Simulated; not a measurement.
# CsPbF6, a composed functional: a self-consistent calculation at fixed positions

Program: an electronic-structure code (development build), plane waves with its own PAW datasets. The cell is a known structure type with other elements put in, then strained and with its atoms displaced. It was generated, and needn't be a real material.

## Input

Lengths are in Å, energies in eV and positions fractional. Keys for the starting density, mixing and convergence are left out.

```yaml
crystal:
  lattice:
    - [3.801998, 2.14903, 2.677601]
    - [-3.870085, 2.168735, 2.75899]
    - [-0.016978, -4.40558, 2.791059]
  atoms:
    - { symbol: Cs, position: [0.498674, 0.507933, 0.497012] }
    - { symbol: Pb, position: [0.005895, 0.006603, 0.008553] }
    - { symbol: F, position: [0.200061, 0.289377, 0.917912] }
    - { symbol: F, position: [0.916546, 0.192615, 0.279715] }
    - { symbol: F, position: [0.286337, 0.914605, 0.192625] }
    - { symbol: F, position: [0.79155, 0.716645, 0.079257] }
    - { symbol: F, position: [0.087695, 0.806002, 0.718437] }
    - { symbol: F, position: [0.714724, 0.08133, 0.803328] }
kpoints:
  mp_grid: { grid: [4, 4, 4], shift: [0.0, 0.5, 0.5] }
magnetization:
  spin_polarized: false
scf:
  occupations: { method: fermi_dirac, width: 0.0418 }
  lower_state_search: "off"
hamiltonian:
  pseudopotentials: { kind: paw }
  xc: { exchange: rpw86, correlation: lda }
basis:
  ecutwfc: 420
```

## Result

- Free energy: -22816.0993 eV per cell, -2852.0124 eV per atom (its zero depends on the PAW datasets)
- Energy extrapolated to zero smearing: -22816.0616 eV per cell
- Valence electrons: 65
- k-points at the start of the run: 32
- Spin: not polarised

Electrons near each atom are the smooth valence density's integral over a sphere (radii in Å: Cs 1.40, Pb 1.40, F 0.96). The spheres may overlap, only waves up to 11 Å⁻¹ are summed, and the values aren't ionic charges.

| Atom | Electrons |
|---|---|
| Cs 1 | 6.67 |
| Pb 2 | 14.25 |
| F 3 | 6.82 |
| F 4 | 6.84 |
| F 5 | 6.83 |
| F 6 | 6.78 |
| F 7 | 6.76 |
| F 8 | 6.77 |

Long-wave Fourier components of the smooth valence density, as its integral over the cell times exp(-iG·r), in electrons:

| h k l | d, Å | Re | Im |
|---|---|---|---|
| 0 0 1 | 5.186 | 18.0 | -0.51 |
| 0 1 0 | 5.184 | 17.5 | 0.09 |
| 1 0 0 | 5.079 | 16.6 | -0.46 |
| 1 -1 0 | 3.835 | 13.4 | 0.94 |
| 0 1 -1 | 3.810 | 13.4 | 0.02 |
| 1 0 -1 | 3.792 | 12.7 | 0.04 |
| 0 1 1 | 3.538 | 13.0 | -0.83 |
| 1 0 1 | 3.485 | 12.9 | -0.48 |
| 1 1 0 | 3.451 | 13.0 | -0.94 |
| 1 -1 -1 | 3.097 | 10.2 | 0.82 |
| 1 -1 1 | 3.071 | 11.0 | -0.40 |
| 1 1 -1 | 3.025 | 10.5 | -0.10 |
| 1 1 1 | 2.742 | -20.9 | -1.13 |
| 0 0 2 | 2.593 | -3.34 | -0.80 |

This state isn't known to be the ground state.
